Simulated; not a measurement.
# OClSr2, r2SCAN: a self-consistent calculation at fixed positions

Program: an electronic-structure code (development build), plane waves with its own PAW datasets. The cell is a known structure type with other elements put in, then strained and with its atoms displaced. It was generated, and needn't be a real material.

## Input

Lengths are in Å, energies in eV and positions fractional. Keys for the starting density, mixing and convergence are left out.

```yaml
crystal:
  lattice:
    - [2.020128, 3.453854, 0.00622]
    - [-1.973346, 3.426845, -0.012638]
    - [0.018187, -2.300204, 7.065915]
  atoms:
    - { symbol: O, position: [0.514217, 0.483917, 0.496141] }
    - { symbol: Cl, position: [0.994029, 0.998568, 0.996768] }
    - { symbol: Sr, position: [0.22256, 0.237863, 0.693247] }
    - { symbol: Sr, position: [0.764936, 0.758329, 0.304807] }
kpoints:
  mp_grid: { grid: [5, 5, 3], shift: [0.5, 0.5, 0.5] }
magnetization:
  spin_polarized: false
scf:
  occupations: { method: gaussian, width: 0.1427 }
  lower_state_search: "off"
hamiltonian:
  pseudopotentials: { kind: paw }
  xc: r2scan
basis:
  ecutwfc: 500
```

## Result

- Free energy: -8768.8693 eV per cell, -2192.2173 eV per atom (its zero depends on the PAW datasets)
- Energy extrapolated to zero smearing: -8768.8558 eV per cell
- Valence electrons: 33
- k-points at the start of the run: 38
- Spin: not polarised

Electrons near each atom are the smooth valence density's integral over a sphere (radii in Å: O 0.95, Cl 1.28, Sr 1.40). The spheres may overlap, only waves up to 11 Å⁻¹ are summed, and the values aren't ionic charges.

| Atom | Electrons |
|---|---|
| O 1 | 5.58 |
| Cl 2 | 6.24 |
| Sr 3 | 8.07 |
| Sr 4 | 8.07 |

Long-wave Fourier components of the smooth valence density, as its integral over the cell times exp(-iG·r), in electrons:

| h k l | d, Å | Re | Im |
|---|---|---|---|
| 0 0 1 | 7.064 | -5.43 | -0.05 |
| 0 0 2 | 3.532 | 0.92 | 0.31 |
| 1 0 0 | 3.432 | 0.65 | 0.66 |
| 1 1 -1 | 3.397 | 0.80 | 0.24 |
| 0 1 0 | 3.384 | -0.12 | -0.45 |
| 1 0 -1 | 3.294 | -1.21 | -0.82 |
| 0 1 -1 | 3.275 | -1.00 | 0.27 |
| 1 1 0 | 3.270 | -1.19 | -0.27 |
| 1 0 1 | 2.915 | 15.8 | 0.26 |
| 1 1 -2 | 2.888 | 15.6 | 0.16 |
| 0 1 1 | 2.869 | 15.8 | 0.80 |
| 0 1 -2 | 2.680 | 3.49 | -0.32 |
| 1 0 -2 | 2.677 | 3.05 | 0.69 |
| 1 1 1 | 2.668 | 2.84 | 0.28 |

This state isn't known to be the ground state.
